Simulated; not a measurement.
# CuC2N2S2Al3Pt, a composed functional +U: a self-consistent calculation at fixed positions

Program: an electronic-structure code (development build), plane waves with its own PAW datasets. The cell is a stack of two films. It was generated, and needn't be a real material.

## Input

Lengths are in Å, energies in eV and positions fractional. Keys for the starting density, mixing and convergence are left out.

```yaml
crystal:
  lattice:
    - [3.922079, 0.013003, -0.053441]
    - [0.241582, -5.723713, 0.056343]
    - [-0.117741, -0.08923, 8.783938]
  atoms:
    - { symbol: Cu, position: [0.553718, 0.480641, 0.374674] }
    - { symbol: C, position: [0.577142, 0.195028, 0.080895] }
    - { symbol: C, position: [0.131187, 0.614185, 0.068408] }
    - { symbol: "N", position: [0.507657, 0.692763, 0.564771] }
    - { symbol: "N", position: [0.616184, 0.299953, 0.212112] }
    - { symbol: S, position: [0.944381, 0.249901, 0.503825] }
    - { symbol: S, position: [0.12875, 0.758852, 0.2273] }
    - { symbol: Al, position: [0.928967, 0.467613, 0.919237] }
    - { symbol: Al, position: [0.930487, 0.974742, 0.921887] }
    - { symbol: Al, position: [0.432339, 0.7164, 0.757571] }
    - { symbol: Pt, position: [0.442117, 0.183567, 0.760819] }
kpoints:
  mp_grid: { grid: [5, 3, 2], shift: [0.0, 0.5, 0.0] }
magnetization:
  spin_polarized: false
scf:
  occupations: { method: fermi_dirac }
  lower_state_search: "off"
hamiltonian:
  pseudopotentials: { kind: paw }
  xc: { exchange: slater, correlation: lyp }
  hubbard:
    projectors: all-electron-ortho-atomic
    sites: [{ species: Cu, l: d, u_eff: 5.91 }]
basis:
  ecutwfc: 420
```

## Result

- Free energy: -23073.0275 eV per cell, -2097.5480 eV per atom (its zero depends on the PAW datasets)
- Energy extrapolated to zero smearing: -23072.9116 eV per cell
- Valence electrons: 76
- k-points at the start of the run: 16
- Spin: not polarised

Electrons near each atom are the smooth valence density's integral over a sphere (radii in Å: Cu 1.40, C 1.06, N 1.02, S 1.32, Al 1.40, Pt 1.40). The spheres may overlap, only waves up to 11 Å⁻¹ are summed, and the values aren't ionic charges.

| Atom | Electrons |
|---|---|
| Cu 1 | 18.98 |
| C 2 | 3.98 |
| C 3 | 3.92 |
| N 4 | 4.51 |
| N 5 | 5.01 |
| S 6 | 4.92 |
| S 7 | 5.48 |
| Al 8 | 2.52 |
| Al 9 | 1.96 |
| Al 10 | 2.65 |
| Pt 11 | 16.76 |

Eigenvalues of the Hubbard occupation matrices (for one spin):

- Cu 1 3d: 0.86 0.98 0.98 0.98 0.99

Long-wave Fourier components of the smooth valence density, as its integral over the cell times exp(-iG·r), in electrons:

| h k l | d, Å | Re | Im |
|---|---|---|---|
| 0 0 1 | 8.780 | -8.80 | -2.65 |
| 0 1 0 | 5.724 | -15.5 | -15.5 |
| 0 1 1 | 4.840 | 20.6 | 18.5 |
| 0 1 -1 | 4.750 | 3.44 | -18.3 |
| 0 0 2 | 4.390 | -10.7 | 9.70 |
| 1 0 0 | 3.918 | -28.0 | 1.76 |
| 1 0 -1 | 3.616 | 2.71 | -3.27 |
| 1 0 1 | 3.541 | 18.2 | -6.90 |
| 0 1 2 | 3.518 | -1.26 | -2.78 |
| 0 1 -2 | 3.449 | -10.0 | 21.8 |
| 1 1 0 | 3.294 | 14.3 | 7.00 |
| 1 -1 0 | 3.175 | 5.44 | -17.9 |
| 1 1 -1 | 3.096 | -8.53 | 35.2 |
| 1 1 1 | 3.072 | -14.3 | -9.07 |

This state isn't known to be the ground state.
